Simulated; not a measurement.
# Sc4Pt6Si4, a composed functional: a self-consistent calculation at fixed positions

Program: an electronic-structure code (development build), plane waves with its own PAW datasets. The cell is strained, with displaced atoms. It was generated, and needn't be a real material.

## Input

Lengths are in Å, energies in eV and positions fractional. Keys for the starting density, mixing and convergence are left out.

```yaml
crystal:
  lattice:
    - [6.33113, -0.00221, 0.014322]
    - [-0.003021, 8.637785, -0.038274]
    - [0.009097, -0.01778, 4.018108]
  atoms:
    - { symbol: Sc, position: [0.442384, 0.158333, 0.978668] }
    - { symbol: Sc, position: [0.63289, 0.836966, 0.954694] }
    - { symbol: Sc, position: [0.896587, 0.332713, 0.971176] }
    - { symbol: Sc, position: [0.098515, 0.657866, 0.945746] }
    - { symbol: Pt, position: [0.228895, 0.414027, 0.420934] }
    - { symbol: Pt, position: [0.79335, 0.583714, 0.568501] }
    - { symbol: Pt, position: [0.695088, 0.078643, 0.536497] }
    - { symbol: Pt, position: [0.322608, 0.917836, 0.523586] }
    - { symbol: Pt, position: [0.989212, 0.009925, 0.993868] }
    - { symbol: Pt, position: [0.537416, 0.513083, 0.014789] }
    - { symbol: Si, position: [0.024018, 0.151348, 0.495454] }
    - { symbol: Si, position: [0.944448, 0.838693, 0.476461] }
    - { symbol: Si, position: [0.557756, 0.372561, 0.491223] }
    - { symbol: Si, position: [0.37894, 0.622832, 0.501676] }
kpoints:
  mp_grid: { grid: [3, 2, 5], shift: [0.0, 0.0, 0.5] }
magnetization:
  spin_polarized: false
scf:
  occupations: { method: fermi_dirac }
  lower_state_search: "off"
hamiltonian:
  pseudopotentials: { kind: paw }
  xc: { exchange: r2scan, correlation: pbe }
basis:
  ecutwfc: 500
```

## Result

- Free energy: -86338.9069 eV per cell, -6167.0648 eV per atom (its zero depends on the PAW datasets)
- Energy extrapolated to zero smearing: -86338.8435 eV per cell
- Valence electrons: 168
- k-points at the start of the run: 16
- Spin: not polarised

Electrons near each atom are the smooth valence density's integral over a sphere (radii in Å: Sc 1.40, Pt 1.40, Si 1.40). The spheres may overlap, only waves up to 11 Å⁻¹ are summed, and the values aren't ionic charges.

| Atom | Electrons |
|---|---|
| Sc 1 | 9.64 |
| Sc 2 | 9.67 |
| Sc 3 | 9.67 |
| Sc 4 | 9.74 |
| Pt 5 | 17.62 |
| Pt 6 | 17.44 |
| Pt 7 | 17.50 |
| Pt 8 | 17.13 |
| Pt 9 | 17.42 |
| Pt 10 | 17.63 |
| Si 11 | 4.27 |
| Si 12 | 3.93 |
| Si 13 | 4.66 |
| Si 14 | 4.58 |

Long-wave Fourier components of the smooth valence density, as its integral over the cell times exp(-iG·r), in electrons:

| h k l | d, Å | Re | Im |
|---|---|---|---|
| 0 1 0 | 8.637 | -0.32 | 0.38 |
| 1 0 0 | 6.331 | -4.77 | 8.50 |
| 1 -1 0 | 5.108 | 5.09 | 1.01 |
| 1 1 0 | 5.105 | 4.67 | 1.39 |
| 0 2 0 | 4.319 | 40.0 | -4.26 |
| 0 0 1 | 4.018 | -1.45 | 10.5 |
| 0 1 -1 | 3.655 | 5.63 | -6.64 |
| 0 1 1 | 3.631 | -8.40 | 5.25 |
| 1 -2 0 | 3.569 | -28.3 | 3.75 |
| 1 2 0 | 3.567 | 20.5 | 0.96 |
| 1 0 1 | 3.399 | -7.00 | 7.35 |
| 1 0 -1 | 3.385 | 16.5 | 5.36 |
| 1 -1 1 | 3.172 | 27.9 | -8.83 |
| 2 0 0 | 3.166 | -3.72 | -0.02 |

This state isn't known to be the ground state.
